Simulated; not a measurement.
# HgCl, LDA with spin-orbit coupling: a self-consistent calculation at fixed positions

Program: an electronic-structure code (development build), plane waves with its own PAW datasets. The cell is a known structure type with other elements put in, then strained and with its atoms displaced. It was generated, and needn't be a real material.

## Input

Lengths are in Å, energies in eV and positions fractional. Keys for the starting density, mixing and convergence are left out.

```yaml
crystal:
  lattice:
    - [0.015246, 3.226411, 3.227393]
    - [3.149473, 0.015771, 3.226867]
    - [3.126879, 3.203292, 0.038365]
  atoms:
    - { symbol: Hg, position: [0.01159, 0.02798, 0.956967] }
    - { symbol: Cl, position: [0.491839, 0.531349, 0.491723] }
kpoints:
  mp_grid: { grid: [5, 5, 5], shift: [0.5, 0.5, 0.0] }
magnetization:
  noncollinear: true
  spin_orbit: true
scf:
  occupations: { method: fermi_dirac }
hamiltonian:
  pseudopotentials: { kind: paw_fr }
  xc: lda
basis:
  ecutwfc: 420
```

## Result

- Free energy: -14605.3613 eV per cell, -7302.6807 eV per atom (its zero depends on the PAW datasets)
- Energy extrapolated to zero smearing: -14605.3395 eV per cell
- Valence electrons: 27
- k-points at the start of the run: 63
- Spin: spinor wavefunctions, with every site's spin moment under 0.01 μB

Electrons near each atom are the smooth valence density's integral over a sphere (radii in Å: Hg 1.40, Cl 1.28). The spheres may overlap, only waves up to 11 Å⁻¹ are summed, and the values aren't ionic charges.

| Atom | Electrons |
|---|---|
| Hg 1 | 18.31 |
| Cl 2 | 5.99 |

Long-wave Fourier components of the smooth valence density, as the integral over the cell of the density times exp(-iG·r), in electrons:

| h k l | d, Å | Re | Im |
|---|---|---|---|
| 1 1 1 | 3.700 | 10.0 | 0.72 |
| 0 1 0 | 3.676 | 9.85 | -1.66 |
| 1 0 0 | 3.676 | 9.96 | -1.27 |
| 0 0 1 | 3.641 | 9.44 | 3.59 |
| 1 1 0 | 3.208 | 16.5 | -3.78 |
| 1 0 1 | 3.207 | 16.6 | 2.97 |
| 0 1 1 | 3.130 | 16.5 | 0.68 |
| 2 1 1 | 2.282 | 11.4 | -0.57 |
| 0 1 -1 | 2.254 | 10.2 | -4.48 |
| 1 2 1 | 2.254 | 11.0 | -1.98 |
| 1 -1 0 | 2.243 | 11.0 | 1.42 |
| 1 1 2 | 2.237 | 10.7 | 2.57 |
| 1 0 -1 | 2.227 | 10.5 | -3.07 |
| 2 2 1 | 1.942 | 6.09 | -1.39 |

This state isn't known to be the ground state.
